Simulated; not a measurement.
# Na4Zn2Si2Bi8, a composed functional: a self-consistent calculation at fixed positions

Program: an electronic-structure code (development build), plane waves with its own PAW datasets. The cell is a known structure type with other elements put in, at an estimated volume. It was generated, and needn't be a real material.

## Input

Lengths are in Å, energies in eV and positions fractional. Keys for the starting density, mixing and convergence are left out.

```yaml
crystal:
  lattice:
    - [8.816255, 0.0, 0.0]
    - [0.0, 6.83197, 0.0]
    - [-0.011491, 0.0, 6.580782]
  atoms:
    - { symbol: Na, position: [0.746, 0.695, 0.997] }
    - { symbol: Na, position: [0.246, 0.305, 0.497] }
    - { symbol: Na, position: [0.505, 0.177, 0.997] }
    - { symbol: Na, position: [0.005, 0.823, 0.497] }
    - { symbol: Zn, position: [0.003, 0.192, 0.999] }
    - { symbol: Zn, position: [0.503, 0.808, 0.499] }
    - { symbol: Si, position: [0.245, 0.688, 0.0] }
    - { symbol: Si, position: [0.745, 0.312, 0.5] }
    - { symbol: Bi, position: [0.724, 0.601, 0.435] }
    - { symbol: Bi, position: [0.224, 0.399, 0.935] }
    - { symbol: Bi, position: [0.556, 0.154, 0.437] }
    - { symbol: Bi, position: [0.056, 0.846, 0.937] }
    - { symbol: Bi, position: [0.935, 0.221, 0.359] }
    - { symbol: Bi, position: [0.435, 0.779, 0.859] }
    - { symbol: Bi, position: [0.286, 0.689, 0.302] }
    - { symbol: Bi, position: [0.786, 0.311, 0.802] }
kpoints:
  mp_grid: { grid: [2, 3, 3], shift: [0.5, 0.5, 0.5] }
magnetization:
  spin_polarized: false
scf:
  occupations: { method: fermi_dirac }
  lower_state_search: "off"
hamiltonian:
  pseudopotentials: { kind: paw }
  xc: { exchange: r2scan, correlation: pbe }
basis:
  ecutwfc: 500
```

## Result

- Free energy: -113124.8148 eV per cell, -7070.3009 eV per atom (its zero depends on the PAW datasets)
- Energy extrapolated to zero smearing: -113124.7214 eV per cell
- Valence electrons: 188
- k-points at the start of the run: 6
- Spin: not polarised

Electrons near each atom are the smooth valence density's integral over a sphere (radii in Å: Na 1.40, Zn 1.40, Si 1.40, Bi 1.40). The spheres may overlap, only waves up to 11 Å⁻¹ are summed, and the values aren't ionic charges.

| Atom | Electrons |
|---|---|
| Na 1 | 8.36 |
| Na 2 | 8.36 |
| Na 3 | 8.39 |
| Na 4 | 8.39 |
| Zn 5 | 11.87 |
| Zn 6 | 11.87 |
| Si 7 | 6.68 |
| Si 8 | 6.68 |
| Bi 9 | 13.45 |
| Bi 10 | 13.45 |
| Bi 11 | 13.46 |
| Bi 12 | 13.46 |
| Bi 13 | 13.46 |
| Bi 14 | 13.46 |
| Bi 15 | 13.44 |
| Bi 16 | 13.44 |

Long-wave Fourier components of the smooth valence density, as its integral over the cell times exp(-iG·r), in electrons:

| h k l | d, Å | Re | Im |
|---|---|---|---|
| 0 1 0 | 6.832 | -4.01 | 0.00 |
| 1 1 0 | 5.400 | 14.1 | -16.1 |
| 1 -1 0 | 5.400 | -14.1 | 16.1 |
| 1 0 -1 | 5.278 | 19.6 | -15.3 |
| 1 0 1 | 5.269 | 14.7 | -19.1 |
| 0 1 1 | 4.740 | 0.85 | -1.59 |
| 0 1 -1 | 4.740 | -0.85 | -1.59 |
| 2 0 0 | 4.408 | 6.92 | 1.59 |
| 1 1 -1 | 4.177 | 2.02 | 5.90 |
| 1 -1 -1 | 4.177 | 2.02 | 5.90 |
| 1 1 1 | 4.172 | 9.02 | 3.52 |
| 1 -1 1 | 4.172 | 9.02 | 3.52 |
| 2 1 0 | 3.704 | 51.3 | -3.01 |
| 2 -1 0 | 3.704 | 51.3 | -3.01 |

This state isn't known to be the ground state.
